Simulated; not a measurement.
# CrCl2, revPBE0: a self-consistent calculation at fixed positions

Program: an electronic-structure code (development build), plane waves with its own PAW datasets. The cell is a known structure type with other elements put in, at an estimated volume. It was generated, and needn't be a real material.

## Input

Lengths are in Å, energies in eV and positions fractional. Keys for the starting density, mixing and convergence are left out.

```yaml
crystal:
  lattice:
    - [0.0143, -1.864796, 3.025255]
    - [1.020049, -1.561144, -3.025255]
    - [5.170758, 1.561144, 3.025255]
  atoms:
    - { symbol: Cr, position: [0.0, 0.0, 0.0], spin: 3.0 }
    - { symbol: Cl, position: [0.75, 0.25, 0.75] }
    - { symbol: Cl, position: [0.25, 0.75, 0.25] }
kpoints:
  mp_grid: { grid: [6, 6, 3], shift: [0, 0, 0] }
magnetization:
  spin_polarized: true
scf:
  occupations: { method: fermi_dirac }
hamiltonian:
  pseudopotentials: { kind: paw }
  xc: revpbe0
basis:
  ecutwfc: 420
```

## Result

- Free energy: -5548.0731 eV per cell, -1849.3577 eV per atom (its zero depends on the PAW datasets)
- Energy extrapolated to zero smearing: -5548.0731 eV per cell
- Valence electrons: 28
- k-points at the start of the run: 34
- Spin: collinear
- Total spin moment of the cell: about 4.0 μB

Electrons near each atom are the smooth valence density's integral over a sphere (radii in Å: Cr 1.40, Cl 1.28). The spheres may overlap, only waves up to 11 Å⁻¹ are summed, and the values aren't ionic charges. The spin moments are the program's own, from other spheres that don't overlap.

| Atom | Electrons | Spin moment, μB |
|---|---|---|
| Cr 1 | 12.92 | 3.55 |
| Cl 2 | 6.29 | 0.02 |
| Cl 3 | 6.29 | 0.02 |

Long-wave Fourier components of the smooth valence density, as the integral over the cell of the density times exp(-iG·r), in electrons:

| h k l | d, Å | Re | Im |
|---|---|---|---|
| 0 0 1 | 5.839 | 12.2 | 0.00 |
| 0 1 0 | 3.045 | 9.39 | 0.00 |
| 1 0 0 | 3.045 | 9.39 | 0.00 |
| 1 -1 1 | 3.025 | 9.39 | 0.00 |
| 0 0 2 | 2.920 | 2.46 | 0.00 |
| 0 1 -1 | 2.916 | 2.42 | 0.00 |
| 1 0 1 | 2.916 | 2.42 | 0.00 |
| 1 -1 0 | 2.896 | 2.45 | 0.00 |
| 1 0 -1 | 2.525 | 13.5 | 0.00 |
| 0 1 1 | 2.525 | 13.5 | 0.00 |
| 1 -1 2 | 2.516 | 13.6 | 0.00 |
| 1 0 2 | 2.319 | 7.67 | 0.00 |
| 0 1 -2 | 2.319 | 7.67 | 0.00 |
| 1 -1 -1 | 2.307 | 7.59 | 0.00 |

This state isn't known to be the ground state.
